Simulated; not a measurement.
# Ga2B2O6, LDA: a self-consistent calculation at fixed positions

Program: an electronic-structure code (development build), plane waves with its own PAW datasets. The cell is a slab in vacuum. It was generated, and needn't be a real material.

## Input

Lengths are in Å, energies in eV and positions fractional. Keys for the starting density, mixing and convergence are left out.

```yaml
crystal:
  lattice:
    - [4.657159, 0.0, 0.0]
    - [-2.219131, 5.106064, 0.0]
    - [0.0, 0.0, 16.02459]
  atoms:
    - { symbol: Ga, position: [0.012358, 0.993591, 0.00495] }
    - { symbol: Ga, position: [0.702084, 0.384654, 0.127787] }
    - { symbol: B, position: [0.358659, 0.693437, 0.065216] }
    - { symbol: B, position: [0.055953, 0.085169, 0.186373] }
    - { symbol: O, position: [0.477102, 0.627332, 0.141346] }
    - { symbol: O, position: [0.93876, 0.551026, 0.237444] }
    - { symbol: O, position: [0.05242, 0.693791, 0.068254] }
    - { symbol: O, position: [0.939547, 0.154262, 0.113585] }
    - { symbol: O, position: [0.469773, 0.230648, 0.01734] }
    - { symbol: O, position: [0.358417, 0.090064, 0.186948] }
kpoints:
  mp_grid: { grid: [4, 4, 1], shift: [0.0, 0.5, 0.0] }
magnetization:
  spin_polarized: false
scf:
  occupations: { method: fermi_dirac }
  lower_state_search: "off"
hamiltonian:
  pseudopotentials: { kind: paw }
  xc: lda
basis:
  ecutwfc: 420
```

## Result

- Free energy: -11036.1101 eV per cell, -1103.6110 eV per atom (its zero depends on the PAW datasets)
- Energy extrapolated to zero smearing: -11035.9834 eV per cell
- Valence electrons: 68
- k-points at the start of the run: 8
- Spin: not polarised

Electrons near each atom are the smooth valence density's integral over a sphere (radii in Å: Ga 1.40, B 1.15, O 0.95). The spheres may overlap, only waves up to 11 Å⁻¹ are summed, and the values aren't ionic charges.

| Atom | Electrons |
|---|---|
| Ga 1 | 11.97 |
| Ga 2 | 12.45 |
| B 3 | 3.62 |
| B 4 | 3.82 |
| O 5 | 5.64 |
| O 6 | 5.25 |
| O 7 | 5.75 |
| O 8 | 5.80 |
| O 9 | 5.46 |
| O 10 | 5.70 |

Long-wave Fourier components of the smooth valence density, as its integral over the cell times exp(-iG·r), in electrons:

| h k l | d, Å | Re | Im |
|---|---|---|---|
| 0 0 1 | 16.025 | 47.6 | -36.5 |
| 0 0 2 | 8.012 | 10.9 | -38.5 |
| 0 0 3 | 5.341 | -5.79 | -16.6 |
| 0 1 0 | 5.106 | 1.20 | -8.13 |
| 0 1 1 | 4.865 | 0.86 | 0.77 |
| 0 1 -1 | 4.865 | 10.1 | -12.8 |
| 0 1 2 | 4.306 | 5.63 | 5.32 |
| 0 1 -2 | 4.306 | 17.7 | -6.58 |
| 1 0 0 | 4.271 | 8.51 | 3.52 |
| 1 -1 0 | 4.203 | 3.48 | -17.5 |
| 1 0 1 | 4.127 | 10.4 | 0.30 |
| 1 0 -1 | 4.127 | 2.58 | 3.15 |
| 1 -1 1 | 4.065 | -2.92 | -6.58 |
| 1 -1 -1 | 4.065 | 16.4 | -15.2 |

This state isn't known to be the ground state.
